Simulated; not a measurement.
# Ba2S2Si2, PBE: a self-consistent calculation at fixed positions

Program: an electronic-structure code (development build), plane waves with its own PAW datasets. The cell is a known structure type with other elements put in, at an estimated volume. It was generated, and needn't be a real material.

## Input

Lengths are in Å, energies in eV and positions fractional. Keys for the starting density, mixing and convergence are left out.

```yaml
crystal:
  lattice:
    - [3.083961, 3.140774, 0.0]
    - [3.083961, -3.140774, 0.0]
    - [1.784234, 0.0, -7.256979]
  atoms:
    - { symbol: Ba, position: [0.30035, 0.30035, 0.78892] }
    - { symbol: Ba, position: [0.69965, 0.69965, 0.21108] }
    - { symbol: S, position: [0.86221, 0.86221, 0.61727] }
    - { symbol: S, position: [0.13779, 0.13779, 0.38273] }
    - { symbol: Si, position: [0.2581, 0.7419, 0.0] }
    - { symbol: Si, position: [0.7419, 0.2581, 0.0] }
kpoints:
  mp_grid: { grid: [4, 4, 3], shift: [0.5, 0.5, 0.5] }
magnetization:
  spin_polarized: false
scf:
  occupations: { method: fermi_dirac, width: 0.0414 }
  lower_state_search: "off"
hamiltonian:
  pseudopotentials: { kind: paw }
  xc: pbe
basis:
  ecutwfc: 420
```

## Result

- Free energy: -14972.5159 eV per cell, -2495.4193 eV per atom (its zero depends on the PAW datasets)
- Energy extrapolated to zero smearing: -14972.5058 eV per cell
- Valence electrons: 40
- k-points at the start of the run: 16
- Spin: not polarised

Electrons near each atom are the smooth valence density's integral over a sphere (radii in Å: Ba 1.40, S 1.32, Si 1.40). The spheres may overlap, only waves up to 11 Å⁻¹ are summed, and the values aren't ionic charges.

| Atom | Electrons |
|---|---|
| Ba 1 | 7.69 |
| Ba 2 | 7.69 |
| S 3 | 5.29 |
| S 4 | 5.29 |
| Si 5 | 3.38 |
| Si 6 | 3.38 |

Long-wave Fourier components of the smooth valence density, as its integral over the cell times exp(-iG·r), in electrons:

| h k l | d, Å | Re | Im |
|---|---|---|---|
| 0 0 1 | 7.257 | 2.73 | 0.00 |
| 0 1 0 | 4.335 | 1.52 | 0.00 |
| 1 0 0 | 4.335 | 1.52 | 0.00 |
| 0 1 1 | 4.042 | 1.22 | 0.00 |
| 1 0 1 | 4.042 | 1.22 | 0.00 |
| 0 0 2 | 3.628 | -4.20 | 0.00 |
| 0 1 -1 | 3.467 | -8.61 | 0.00 |
| 1 0 -1 | 3.467 | -8.61 | 0.00 |
| 1 -1 0 | 3.141 | 10.6 | 0.00 |
| 0 1 2 | 3.054 | 9.27 | 0.00 |
| 1 0 2 | 3.054 | 9.27 | 0.00 |
| 1 1 1 | 3.036 | -6.06 | 0.00 |
| 1 1 0 | 2.995 | -4.34 | 0.00 |
| 1 -1 1 | 2.882 | -3.77 | 0.00 |

This state isn't known to be the ground state.
